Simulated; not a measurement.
# Ba2Co2S4, a composed functional: a self-consistent calculation at fixed positions

Program: an electronic-structure code (development build), plane waves with its own PAW datasets. The cell is a crystal's, with a point defect. It was generated, and needn't be a real material.

## Input

Lengths are in Å, energies in eV and positions fractional. Keys for the starting density, mixing and convergence are left out.

```yaml
crystal:
  lattice:
    - [4.583876, -0.000593, -0.028655]
    - [-0.001159, 9.190221, 0.039448]
    - [0.006068, 0.020183, 4.517614]
  atoms:
    - { symbol: Ba, position: [0.821412, 0.184846, 0.188682] }
    - { symbol: Ba, position: [0.249293, 0.799532, 0.771863] }
    - { symbol: Co, position: [0.732414, 0.582156, 0.216648] }
    - { symbol: S, position: [0.289785, 0.402991, 0.71975] }
    - { symbol: S, position: [0.646714, 0.832861, 0.256602] }
    - { symbol: S, position: [0.21804, 0.123539, 0.749563] }
    - { symbol: S, position: [0.18153, 0.494121, 0.214342] }
    - { symbol: Co, position: [0.768653, 0.511552, 0.660945] }
kpoints:
  mp_grid: { grid: [4, 2, 4], shift: [0.5, 0.0, 0.5] }
magnetization:
  spin_polarized: false
scf:
  occupations: { method: methfessel_paxton, width: 0.0122 }
  lower_state_search: "off"
hamiltonian:
  pseudopotentials: { kind: paw }
  xc:
    exchange: { pbe: { weight: 1.0, kappa: 1.117, mu: 0.2687 } }
    correlation: { pbe: { weight: 1.0, beta: 0.0819 } }
basis:
  ecutwfc: 420
```

## Result

- Free energy: -25942.5533 eV per cell, -3242.8192 eV per atom (its zero depends on the PAW datasets)
- Energy extrapolated to zero smearing: -25942.5532 eV per cell
- Valence electrons: 78
- k-points at the start of the run: 16
- Spin: not polarised

Electrons near each atom are the smooth valence density's integral over a sphere (radii in Å: Ba 1.40, Co 1.39, S 1.32). The spheres may overlap, only waves up to 11 Å⁻¹ are summed, and the values aren't ionic charges.

| Atom | Electrons |
|---|---|
| Ba 1 | 7.40 |
| Ba 2 | 7.41 |
| Co 3 | 16.81 |
| S 4 | 5.21 |
| S 5 | 5.37 |
| S 6 | 5.37 |
| S 7 | 5.33 |
| Co 8 | 16.56 |

Long-wave Fourier components of the smooth valence density, as its integral over the cell times exp(-iG·r), in electrons:

| h k l | d, Å | Re | Im |
|---|---|---|---|
| 0 1 0 | 9.190 | -27.7 | 7.22 |
| 0 2 0 | 4.595 | 16.7 | -12.1 |
| 1 0 0 | 4.584 | 1.69 | 20.1 |
| 0 0 1 | 4.517 | -1.76 | -1.47 |
| 1 -1 0 | 4.102 | 5.43 | -16.0 |
| 1 1 0 | 4.102 | -7.09 | -26.0 |
| 0 1 1 | 4.068 | 10.3 | 1.32 |
| 0 1 -1 | 4.040 | 0.94 | -1.25 |
| 1 -2 0 | 3.246 | -14.1 | 18.5 |
| 1 2 0 | 3.245 | 17.1 | 12.4 |
| 0 2 1 | 3.236 | -17.3 | 0.79 |
| 1 0 -1 | 3.225 | -14.3 | -5.27 |
| 1 0 1 | 3.210 | 14.2 | -1.94 |
| 0 2 -1 | 3.207 | 4.51 | -6.13 |

This state isn't known to be the ground state.
